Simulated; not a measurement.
# Ti2C2O6, PBE +U: a self-consistent calculation at fixed positions

Program: an electronic-structure code (development build), plane waves with its own PAW datasets. The cell is a known structure type with other elements put in, at an estimated volume. It was generated, and needn't be a real material.

## Input

Lengths are in Å, energies in eV and positions fractional. Keys for the starting density, mixing and convergence are left out.

```yaml
crystal:
  lattice:
    - [2.40048899, 4.15776692, 0.0]
    - [-2.40048899, 4.15776692, 0.0]
    - [-2.40048899, 1.38591893, 5.12487587]
  atoms:
    - { symbol: Ti, position: [0.0, 0.0, 0.0] }
    - { symbol: Ti, position: [0.5, 0.0, 0.5] }
    - { symbol: C, position: [0.25, 0.5, 0.75] }
    - { symbol: C, position: [0.75, 0.5, 0.25] }
    - { symbol: O, position: [0.5297, 0.2203, 0.75] }
    - { symbol: O, position: [0.25, 0.7797, 0.75] }
    - { symbol: O, position: [0.9703, 0.5, 0.75] }
    - { symbol: O, position: [0.4703, 0.7797, 0.25] }
    - { symbol: O, position: [0.75, 0.2203, 0.25] }
    - { symbol: O, position: [0.0297, 0.5, 0.25] }
kpoints:
  mp_grid: { grid: [5, 5, 4], shift: [0.0, 0.0, 0.5] }
magnetization:
  spin_polarized: false
scf:
  occupations: { method: fermi_dirac }
hamiltonian:
  pseudopotentials: { kind: paw }
  xc: pbe
  hubbard:
    projectors: all-electron-ortho-atomic
    sites: [{ species: Ti, l: d, u_eff: 5.24 }]
basis:
  ecutwfc: 420
```

## Result

- Free energy: -8900.4541 eV per cell, -890.0454 eV per atom (its zero depends on the PAW datasets)
- Energy extrapolated to zero smearing: -8900.4534 eV per cell
- Valence electrons: 68
- k-points at the start of the run: 30
- Spin: not polarised

Electrons near each atom are the smooth valence density's integral over a sphere (radii in Å: Ti 1.40, C 1.06, O 0.95). The spheres may overlap, only waves up to 11 Å⁻¹ are summed, and the values aren't ionic charges.

| Atom | Electrons |
|---|---|
| Ti 1 | 11.00 |
| Ti 2 | 11.00 |
| C 3 | 5.34 |
| C 4 | 5.34 |
| O 5 | 5.93 |
| O 6 | 5.93 |
| O 7 | 5.93 |
| O 8 | 5.93 |
| O 9 | 5.93 |
| O 10 | 5.93 |

Eigenvalues of the Hubbard occupation matrices (for one spin):

- Ti 1 3d: 0.03 0.04 0.11 0.12 0.96
- Ti 2 3d: 0.03 0.04 0.11 0.12 0.96

Long-wave Fourier components of the smooth valence density, as its integral over the cell times exp(-iG·r), in electrons:

| h k l | d, Å | Re | Im |
|---|---|---|---|
| 1 0 0 | 4.014 | -0.06 | 0.00 |
| 1 1 0 | 4.014 | 0.06 | 0.00 |
| 0 1 0 | 3.657 | 5.50 | 0.00 |
| 1 0 -1 | 3.657 | 5.69 | 0.00 |
| 1 1 1 | 3.657 | 5.69 | 0.00 |
| 0 1 2 | 2.822 | 23.2 | 0.00 |
| 1 0 1 | 2.822 | 23.1 | 0.00 |
| 1 1 -1 | 2.822 | 23.1 | 0.00 |
| 0 0 2 | 2.562 | -14.0 | 0.00 |
| 1 0 -2 | 2.472 | 0.44 | 0.00 |
| 1 1 2 | 2.472 | -0.44 | 0.00 |
| 1 2 1 | 2.401 | 4.98 | 0.00 |
| 1 -1 -1 | 2.401 | 4.98 | 0.00 |
| 2 1 0 | 2.401 | 5.10 | 0.00 |

This state isn't known to be the ground state.
